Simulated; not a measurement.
# NaIO3, PBE: a self-consistent calculation at fixed positions

Program: an electronic-structure code (development build), plane waves with its own PAW datasets. The cell is strained, with displaced atoms. It was generated, and needn't be a real material.

## Input

Lengths are in Å, energies in eV and positions fractional. Keys for the starting density, mixing and convergence are left out.

```yaml
crystal:
  lattice:
    - [2.957595, 3.291715, -0.012539]
    - [2.906836, -3.245896, 0.027206]
    - [-0.010331, 0.02527, -4.137538]
  atoms:
    - { symbol: Na, position: [0.032119, 0.972605, 0.002269] }
    - { symbol: I, position: [0.520872, 0.496937, 0.529562] }
    - { symbol: O, position: [0.983118, 0.010587, 0.505304] }
    - { symbol: O, position: [0.481434, 0.992656, 0.006381] }
    - { symbol: O, position: [0.034949, 0.478553, 0.997328] }
kpoints:
  mp_grid: { grid: [4, 4, 4], shift: [0.0, 0.5, 0.5] }
magnetization:
  spin_polarized: false
scf:
  occupations: { method: fermi_dirac, width: 0.0301 }
  lower_state_search: "off"
hamiltonian:
  pseudopotentials: { kind: paw }
  xc: pbe
basis:
  ecutwfc: 420
```

## Result

- Free energy: -10689.8552 eV per cell, -2137.9710 eV per atom (its zero depends on the PAW datasets)
- Energy extrapolated to zero smearing: -10689.8342 eV per cell
- Valence electrons: 44
- k-points at the start of the run: 32
- Spin: not polarised

Electrons near each atom are the smooth valence density's integral over a sphere (radii in Å: Na 1.40, I 1.40, O 0.95). The spheres may overlap, only waves up to 11 Å⁻¹ are summed, and the values aren't ionic charges.

| Atom | Electrons |
|---|---|
| Na 1 | 9.09 |
| I 2 | 14.51 |
| O 3 | 5.29 |
| O 4 | 5.28 |
| O 5 | 5.27 |

Long-wave Fourier components of the smooth valence density, as the integral over the cell of the density times exp(-iG·r), in electrons:

| h k l | d, Å | Re | Im |
|---|---|---|---|
| 1 0 0 | 4.399 | 0.02 | -1.05 |
| 0 1 0 | 4.331 | 0.16 | 0.24 |
| 0 0 1 | 4.137 | 0.54 | 2.22 |
| 1 -1 0 | 3.268 | 12.6 | -2.04 |
| 1 0 1 | 3.021 | 11.6 | -6.10 |
| 0 1 -1 | 3.010 | 12.0 | 3.28 |
| 1 0 -1 | 3.007 | 12.1 | -3.04 |
| 0 1 1 | 2.974 | 12.1 | -0.79 |
| 1 1 0 | 2.932 | 12.1 | -1.44 |
| 1 -1 1 | 2.580 | -13.7 | 1.11 |
| 1 -1 -1 | 2.550 | -13.9 | -2.31 |
| 1 1 -1 | 2.398 | -12.7 | -1.31 |
| 1 1 1 | 2.386 | -12.4 | 1.86 |
| 2 0 0 | 2.200 | 21.6 | -4.08 |

This state isn't known to be the ground state.
